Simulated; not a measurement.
# Co2Si2La, PBEsol with spin-orbit coupling: a self-consistent calculation at fixed positions

Program: an electronic-structure code (development build), plane waves with its own PAW datasets. The cell is a known structure type with other elements put in, at an estimated volume. It was generated, and needn't be a real material.

## Input

Lengths are in Å, energies in eV and positions fractional. Keys for the starting density, mixing and convergence are left out.

```yaml
crystal:
  lattice:
    - [0.0, 4.200382, 0.0]
    - [4.200382, 0.0, 0.0]
    - [2.100191, 2.100191, -4.859054]
  atoms:
    - { symbol: Co, position: [0.75, 0.25, 0.5], spin: 3, spin_axis: [0.36878, 0.36878, -0.85323] }
    - { symbol: Co, position: [0.25, 0.75, 0.5], spin: 3, spin_axis: [0.36878, 0.36878, -0.85323] }
    - { symbol: Si, position: [0.375, 0.375, 0.25] }
    - { symbol: Si, position: [0.625, 0.625, 0.75] }
    - { symbol: La, position: [0.0, 0.0, 0.0] }
kpoints:
  mp_grid: { grid: [5, 5, 4], shift: [0.5, 0.5, 0.5] }
magnetization:
  noncollinear: true
  spin_orbit: true
scf:
  occupations: { method: gaussian, width: 0.0298 }
hamiltonian:
  pseudopotentials: { kind: paw_fr }
  xc: pbesol
basis:
  ecutwfc: 420
```

## Result

- Free energy: -17599.1888 eV per cell, -3519.8378 eV per atom (its zero depends on the PAW datasets)
- Energy extrapolated to zero smearing: -17599.1883 eV per cell
- Valence electrons: 53
- k-points at the start of the run: 30
- Spin: spinor wavefunctions
- Total spin moment of the cell: about (0.4, 0.4, 0.0) μB

Electrons near each atom are the smooth valence density's integral over a sphere (radii in Å: Co 1.39, Si 1.40, La 1.40). The spheres may overlap, only waves up to 11 Å⁻¹ are summed, and the values aren't ionic charges. The spin moments are the program's own, under a smooth weight round each atom that overlaps its neighbours', so an atom can show some of a neighbour's spin and they needn't add up to the total.

| Atom | Electrons | Spin moment (x, y, z), μB |
|---|---|---|
| Co 1 | 16.74 | 0.22, 0.22, -0.02 |
| Co 2 | 16.74 | 0.22, 0.22, -0.02 |
| Si 3 | 3.59 | -0.01, -0.01, 0.00 |
| Si 4 | 3.59 | -0.01, -0.01, 0.00 |
| La 5 | 8.23 | -0.01, -0.01, 0.00 |

Long-wave Fourier components of the smooth valence density, as its integral over the cell times exp(-iG·r), in electrons:

| h k l | d, Å | Re | Im |
|---|---|---|---|
| 0 0 1 | 4.859 | -22.9 | 0.00 |
| 0 1 0 | 3.856 | 3.11 | 0.00 |
| 0 1 1 | 3.856 | 3.11 | 0.00 |
| 1 0 0 | 3.856 | 3.11 | 0.00 |
| 1 0 1 | 3.856 | 3.11 | 0.00 |
| 1 1 1 | 2.970 | -19.2 | 0.00 |
| 1 -1 0 | 2.970 | -19.2 | 0.00 |
| 0 1 2 | 2.565 | 3.76 | 0.00 |
| 0 1 -1 | 2.565 | 3.76 | 0.00 |
| 1 0 2 | 2.565 | 3.76 | 0.00 |
| 1 0 -1 | 2.565 | 3.76 | 0.00 |
| 1 1 0 | 2.534 | 25.6 | 0.00 |
| 1 1 2 | 2.534 | 25.6 | 0.00 |
| 1 -1 1 | 2.534 | 25.6 | 0.00 |

This state isn't known to be the ground state.
